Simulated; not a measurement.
# Cl2As2Cd2O2, PBE: a self-consistent calculation at fixed positions

Program: an electronic-structure code (development build), plane waves with its own PAW datasets. The cell is a known structure type with other elements put in, at an estimated volume. It was generated, and needn't be a real material.

## Input

Lengths are in Å, energies in eV and positions fractional. Keys for the starting density, mixing and convergence are left out.

```yaml
crystal:
  lattice:
    - [4.10982, 0.0, 0.0]
    - [0.0, 4.10982, 0.0]
    - [0.0, 0.0, 8.994527]
  atoms:
    - { symbol: Cl, position: [0.25, 0.25, 0.1239] }
    - { symbol: Cl, position: [0.75, 0.75, 0.8761] }
    - { symbol: As, position: [0.25, 0.25, 0.6951] }
    - { symbol: As, position: [0.75, 0.75, 0.3049] }
    - { symbol: Cd, position: [0.75, 0.25, 0.5] }
    - { symbol: Cd, position: [0.25, 0.75, 0.5] }
    - { symbol: O, position: [0.75, 0.25, 0.0] }
    - { symbol: O, position: [0.25, 0.75, 0.0] }
kpoints:
  mp_grid: { grid: [5, 5, 2], shift: [0.0, 0.0, 0.0] }
magnetization:
  spin_polarized: false
scf:
  occupations: { method: fermi_dirac, width: 0.1052 }
  lower_state_search: "off"
hamiltonian:
  pseudopotentials: { kind: paw }
  xc: pbe
basis:
  ecutwfc: 420
```

## Result

- Free energy: -29503.0028 eV per cell, -3687.8754 eV per atom (its zero depends on the PAW datasets)
- Energy extrapolated to zero smearing: -29502.8321 eV per cell
- Valence electrons: 96
- k-points at the start of the run: 12
- Spin: not polarised

Electrons near each atom are the smooth valence density's integral over a sphere (radii in Å: Cl 1.28, As 1.40, Cd 1.40, O 0.95). The spheres may overlap, only waves up to 11 Å⁻¹ are summed, and the values aren't ionic charges.

| Atom | Electrons |
|---|---|
| Cl 1 | 5.88 |
| Cl 2 | 5.88 |
| As 3 | 13.80 |
| As 4 | 13.80 |
| Cd 5 | 18.91 |
| Cd 6 | 18.91 |
| O 7 | 5.23 |
| O 8 | 5.23 |

Long-wave Fourier components of the smooth valence density, as its integral over the cell times exp(-iG·r), in electrons:

| h k l | d, Å | Re | Im |
|---|---|---|---|
| 0 0 1 | 8.995 | -26.7 | 0.00 |
| 0 0 2 | 4.497 | 24.5 | 0.00 |
| 0 1 1 | 3.738 | 15.2 | 0.00 |
| 0 1 -1 | 3.738 | -15.2 | 0.00 |
| 1 0 1 | 3.738 | 15.2 | 0.00 |
| 1 0 -1 | 3.738 | -15.2 | 0.00 |
| 0 1 2 | 3.034 | -19.7 | 0.00 |
| 0 1 -2 | 3.034 | 19.7 | 0.00 |
| 1 0 2 | 3.034 | -19.7 | 0.00 |
| 1 0 -2 | 3.034 | 19.7 | 0.00 |
| 0 0 3 | 2.998 | -5.71 | 0.00 |
| 1 1 0 | 2.906 | 8.72 | 0.00 |
| 1 -1 0 | 2.906 | -8.72 | 0.00 |
| 1 1 1 | 2.765 | -15.0 | 0.00 |

This state isn't known to be the ground state.
